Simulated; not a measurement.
# SrBi2O6, PBE: a self-consistent calculation at fixed positions

Program: an electronic-structure code (development build), plane waves with its own PAW datasets. The cell is strained, with displaced atoms. It was generated, and needn't be a real material.

## Input

Lengths are in Å, energies in eV and positions fractional. Keys for the starting density, mixing and convergence are left out.

```yaml
crystal:
  lattice:
    - [2.931286, 4.740772, 0.027589]
    - [-2.754824, 4.638891, -0.058381]
    - [0.082857, -0.017134, 5.34035]
  atoms:
    - { symbol: Sr, position: [0.991824, 0.011905, 0.98867] }
    - { symbol: Bi, position: [0.314636, 0.345893, 0.515795] }
    - { symbol: Bi, position: [0.654287, 0.672129, 0.49783] }
    - { symbol: O, position: [0.624535, 0.370705, 0.285856] }
    - { symbol: O, position: [0.985587, 0.636066, 0.27916] }
    - { symbol: O, position: [0.388228, 0.002812, 0.272667] }
    - { symbol: O, position: [0.998497, 0.38848, 0.73431] }
    - { symbol: O, position: [0.374145, 0.622314, 0.720058] }
    - { symbol: O, position: [0.631594, 0.998733, 0.713432] }
kpoints:
  mp_grid: { grid: [4, 4, 4], shift: [0.5, 0.0, 0.5] }
magnetization:
  spin_polarized: false
scf:
  occupations: { method: fermi_dirac }
  lower_state_search: "off"
hamiltonian:
  pseudopotentials: { kind: paw }
  xc: pbe
basis:
  ecutwfc: 420
```

## Result

- Free energy: -31738.7003 eV per cell, -3526.5223 eV per atom (its zero depends on the PAW datasets)
- Energy extrapolated to zero smearing: -31738.7003 eV per cell
- Valence electrons: 76
- k-points at the start of the run: 32
- Spin: not polarised

Electrons near each atom are the smooth valence density's integral over a sphere (radii in Å: Sr 1.40, Bi 1.40, O 0.95). The spheres may overlap, only waves up to 11 Å⁻¹ are summed, and the values aren't ionic charges.

| Atom | Electrons |
|---|---|
| Sr 1 | 8.01 |
| Bi 2 | 13.23 |
| Bi 3 | 13.25 |
| O 4 | 5.67 |
| O 5 | 5.62 |
| O 6 | 5.64 |
| O 7 | 5.67 |
| O 8 | 5.74 |
| O 9 | 5.67 |

Long-wave Fourier components of the smooth valence density, as its integral over the cell times exp(-iG·r), in electrons:

| h k l | d, Å | Re | Im |
|---|---|---|---|
| 0 0 1 | 5.338 | -21.7 | 1.48 |
| 1 0 0 | 4.940 | -8.38 | 0.35 |
| 0 1 0 | 4.781 | -8.98 | 0.50 |
| 1 1 0 | 4.687 | -9.12 | 0.46 |
| 1 0 1 | 3.668 | 17.4 | 1.19 |
| 0 1 -1 | 3.615 | 14.9 | -0.31 |
| 1 0 -1 | 3.585 | 14.2 | -0.17 |
| 1 1 -1 | 3.535 | 15.5 | -0.76 |
| 0 1 1 | 3.510 | 15.9 | -2.03 |
| 1 1 1 | 3.510 | 13.8 | -0.19 |
| 1 -1 0 | 2.841 | 6.68 | 2.44 |
| 2 1 0 | 2.782 | 6.24 | 1.67 |
| 1 2 0 | 2.696 | 6.32 | -0.45 |
| 0 0 2 | 2.669 | -5.42 | -0.30 |

This state isn't known to be the ground state.
